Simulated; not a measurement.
# Au3In3La3, PBE: a self-consistent calculation at fixed positions

Program: an electronic-structure code (development build), plane waves with its own PAW datasets. The cell is strained, with displaced atoms. It was generated, and needn't be a real material.

## Input

Lengths are in Å, energies in eV and positions fractional. Keys for the starting density, mixing and convergence are left out.

```yaml
crystal:
  lattice:
    - [7.736425, 0.195345, -0.060105]
    - [-3.699039, 6.76306, -0.02964]
    - [-0.033565, -0.038491, 4.170593]
  atoms:
    - { symbol: Au, position: [0.977273, 0.960169, 0.513742] }
    - { symbol: In, position: [0.255354, 0.002485, 0.043433] }
    - { symbol: In, position: [0.73478, 0.79359, 7.5e-05] }
    - { symbol: In, position: [0.956217, 0.243906, 0.98705] }
    - { symbol: Au, position: [0.358015, 0.674549, 0.952316] }
    - { symbol: Au, position: [0.663692, 0.345885, 0.996659] }
    - { symbol: La, position: [0.567974, 0.021587, 0.536523] }
    - { symbol: La, position: [0.406833, 0.390982, 0.532748] }
    - { symbol: La, position: [0.003981, 0.60422, 0.518366] }
kpoints:
  mp_grid: { grid: [3, 3, 4], shift: [0.0, 0.5, 0.0] }
magnetization:
  spin_polarized: false
scf:
  occupations: { method: fermi_dirac }
  lower_state_search: "off"
hamiltonian:
  pseudopotentials: { kind: paw }
  xc: pbe
basis:
  ecutwfc: 420
```

## Result

- Free energy: -74997.0161 eV per cell, -8333.0018 eV per atom (its zero depends on the PAW datasets)
- Energy extrapolated to zero smearing: -74996.9174 eV per cell
- Valence electrons: 129
- k-points at the start of the run: 19
- Spin: not polarised

Electrons near each atom are the smooth valence density's integral over a sphere (radii in Å: Au 1.40, In 1.40, La 1.40). The spheres may overlap, only waves up to 11 Å⁻¹ are summed, and the values aren't ionic charges.

| Atom | Electrons |
|---|---|
| Au 1 | 17.98 |
| In 2 | 11.59 |
| In 3 | 11.64 |
| In 4 | 11.52 |
| Au 5 | 17.96 |
| Au 6 | 18.00 |
| La 7 | 8.32 |
| La 8 | 8.25 |
| La 9 | 8.25 |

Long-wave Fourier components of the smooth valence density, as its integral over the cell times exp(-iG·r), in electrons:

| h k l | d, Å | Re | Im |
|---|---|---|---|
| 1 0 0 | 6.880 | 0.38 | 5.43 |
| 0 1 0 | 6.854 | 9.08 | 3.40 |
| 1 -1 0 | 6.593 | 4.05 | -1.42 |
| 0 0 1 | 4.170 | 24.0 | 7.58 |
| 1 1 0 | 4.022 | 27.0 | -2.21 |
| 2 -1 0 | 3.864 | 18.5 | 5.45 |
| 1 -2 0 | 3.850 | 29.4 | -11.1 |
| 1 0 -1 | 3.602 | -17.7 | 5.21 |
| 0 1 -1 | 3.590 | -9.95 | 0.70 |
| 0 1 1 | 3.535 | -14.8 | -5.92 |
| 1 -1 -1 | 3.531 | -7.93 | 7.43 |
| 1 0 1 | 3.531 | -17.0 | 0.94 |
| 1 -1 1 | 3.517 | -20.1 | 4.88 |
| 2 0 0 | 3.440 | 4.19 | 8.85 |

This state isn't known to be the ground state.
